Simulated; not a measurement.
# Sb4Cl4S4, a composed functional: a self-consistent calculation at fixed positions

Program: an electronic-structure code (development build), plane waves with its own PAW datasets. The cell is a known structure type with other elements put in, then strained and with its atoms displaced. It was generated, and needn't be a real material.

## Input

Lengths are in Å, energies in eV and positions fractional. Keys for the starting density, mixing and convergence are left out.

```yaml
crystal:
  lattice:
    - [7.540514, 0.0454, 0.084829]
    - [0.058194, 9.675598, 0.030395]
    - [0.044067, 0.012318, 3.916633]
  atoms:
    - { symbol: Sb, position: [0.136148, 0.164557, 0.266102] }
    - { symbol: Sb, position: [0.881256, 0.852132, 0.71306] }
    - { symbol: Sb, position: [0.638046, 0.373816, 0.222007] }
    - { symbol: Sb, position: [0.397645, 0.65907, 0.799476] }
    - { symbol: Cl, position: [0.499052, 0.826174, 0.265392] }
    - { symbol: Cl, position: [0.500659, 0.1956, 0.794457] }
    - { symbol: Cl, position: [0.014443, 0.690635, 0.305366] }
    - { symbol: Cl, position: [0.002401, 0.289453, 0.765195] }
    - { symbol: S, position: [0.793828, 0.026644, 0.295317] }
    - { symbol: S, position: [0.209411, 0.9743, 0.817653] }
    - { symbol: S, position: [0.265324, 0.411948, 0.270518] }
    - { symbol: S, position: [0.719821, 0.537949, 0.727264] }
kpoints:
  mp_grid: { grid: [3, 2, 5], shift: [0.0, 0.5, 0.0] }
magnetization:
  spin_polarized: false
scf:
  occupations: { method: gaussian, width: 0.0105 }
  lower_state_search: "off"
hamiltonian:
  pseudopotentials: { kind: paw }
  xc: { exchange: r2scan, correlation: pbe }
basis:
  ecutwfc: 500
```

## Result

- Free energy: -33956.0891 eV per cell, -2829.6741 eV per atom (its zero depends on the PAW datasets)
- Energy extrapolated to zero smearing: -33956.0891 eV per cell
- Valence electrons: 112
- k-points at the start of the run: 15
- Spin: not polarised

Electrons near each atom are the smooth valence density's integral over a sphere (radii in Å: Sb 1.40, Cl 1.28, S 1.32). The spheres may overlap, only waves up to 11 Å⁻¹ are summed, and the values aren't ionic charges.

| Atom | Electrons |
|---|---|
| Sb 1 | 12.88 |
| Sb 2 | 12.90 |
| Sb 3 | 12.79 |
| Sb 4 | 12.68 |
| Cl 5 | 6.21 |
| Cl 6 | 6.23 |
| Cl 7 | 6.28 |
| Cl 8 | 6.34 |
| S 9 | 5.29 |
| S 10 | 5.25 |
| S 11 | 5.18 |
| S 12 | 5.30 |

Long-wave Fourier components of the smooth valence density, as its integral over the cell times exp(-iG·r), in electrons:

| h k l | d, Å | Re | Im |
|---|---|---|---|
| 0 1 0 | 9.675 | 0.31 | -1.32 |
| 1 0 0 | 7.539 | 0.53 | 0.35 |
| 1 1 0 | 5.981 | 13.0 | -4.69 |
| 1 -1 0 | 5.912 | 20.0 | -0.54 |
| 0 2 0 | 4.838 | -15.5 | 3.76 |
| 1 2 0 | 4.094 | -22.7 | 6.50 |
| 1 -2 0 | 4.049 | 18.6 | 5.84 |
| 0 0 1 | 3.916 | 0.75 | -0.56 |
| 2 0 0 | 3.769 | 5.37 | -1.62 |
| 0 1 1 | 3.638 | -21.9 | -0.67 |
| 0 1 -1 | 3.622 | 16.2 | -4.11 |
| 2 1 0 | 3.526 | -29.0 | 9.41 |
| 1 0 1 | 3.507 | -9.05 | -4.00 |
| 2 -1 0 | 3.498 | 29.6 | -2.02 |

This state isn't known to be the ground state.
